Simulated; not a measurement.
# Se4VMo2, LDA +U: a self-consistent calculation at fixed positions

Program: an electronic-structure code (development build), plane waves with its own PAW datasets. The cell is a known structure type with other elements put in, then strained and with its atoms displaced. It was generated, and needn't be a real material.

## Input

Lengths are in Å, energies in eV and positions fractional. Keys for the starting density, mixing and convergence are left out.

```yaml
crystal:
  lattice:
    - [-0.048708, 3.438258, -0.017161]
    - [6.162723, -0.089544, -0.032552]
    - [-2.766956, 1.790347, -6.110304]
  atoms:
    - { symbol: Se, position: [0.435934, 0.971773, 0.238344] }
    - { symbol: Se, position: [0.613522, 0.017508, 0.725801] }
    - { symbol: V, position: [0.054505, 0.016104, 0.002495], spin: 2.0 }
    - { symbol: Se, position: [0.875606, 0.445029, 0.218765] }
    - { symbol: Se, position: [0.14489, 0.52357, 0.778153] }
    - { symbol: Mo, position: [0.29813, 0.682435, 0.457031], spin: -2.0 }
    - { symbol: Mo, position: [0.756444, 0.277564, 0.489769], spin: 2.0 }
kpoints:
  mp_grid: { grid: [5, 3, 3], shift: [0.5, 0.5, 0.0] }
magnetization:
  spin_polarized: true
scf:
  occupations: { method: fermi_dirac }
hamiltonian:
  pseudopotentials: { kind: paw }
  xc: lda
  hubbard:
    projectors: all-electron-ortho-atomic
    sites:
      - { species: Mo, l: d, u_eff: 2.91 }
      - { species: V, l: d, u_eff: 5.25 }
      - { species: Se, l: p, u_eff: 0.0 }
    v: [{ species: [Mo, Se], l: [d, p], v: 1.43, r_cut: 2.763 }]
basis:
  ecutwfc: 420
```

## Result

- Free energy: -34074.6060 eV per cell, -4867.8009 eV per atom (its zero depends on the PAW datasets)
- Energy extrapolated to zero smearing: -34074.6019 eV per cell
- Valence electrons: 105
- k-points at the start of the run: 23
- Spin: collinear
- Total spin moment of the cell: about 3.0 μB

Electrons near each atom are the smooth valence density's integral over a sphere (radii in Å: Se 1.40, V 1.40, Mo 1.40). The spheres may overlap, only waves up to 11 Å⁻¹ are summed, and the values aren't ionic charges. The spin moments are the program's own, from other spheres that don't overlap.

| Atom | Electrons | Spin moment, μB |
|---|---|---|
| Se 1 | 15.40 | 0.02 |
| Se 2 | 15.30 | -0.05 |
| V 3 | 12.40 | 2.33 |
| Se 4 | 15.55 | -0.02 |
| Se 5 | 15.12 | 0.01 |
| Mo 6 | 12.76 | -1.26 |
| Mo 7 | 12.83 | 1.39 |

Long-wave Fourier components of the smooth valence density, as its integral over the cell times exp(-iG·r), in electrons:

| h k l | d, Å | Re | Im |
|---|---|---|---|
| 0 0 1 | 6.116 | -7.73 | -4.16 |
| 0 1 0 | 5.633 | 5.03 | -3.76 |
| 0 1 -1 | 5.365 | 12.1 | -0.57 |
| 0 1 1 | 3.498 | 8.41 | 0.25 |
| 1 0 1 | 3.318 | 17.2 | -3.78 |
| 0 1 -2 | 3.307 | 7.97 | 5.84 |
| 1 0 0 | 3.300 | 2.02 | -0.54 |
| 0 2 -1 | 3.075 | 8.59 | -1.33 |
| 0 0 2 | 3.058 | -19.0 | -0.55 |
| 1 -1 1 | 3.038 | -0.46 | -1.07 |
| 1 1 0 | 2.964 | -3.82 | -2.64 |
| 0 2 0 | 2.817 | 34.4 | 0.35 |
| 1 -1 0 | 2.744 | -39.7 | 8.13 |
| 1 1 1 | 2.708 | -38.1 | -5.86 |

A later search on this cell and these settings reached a state 14 meV per atom lower, so the state above isn't the ground state.
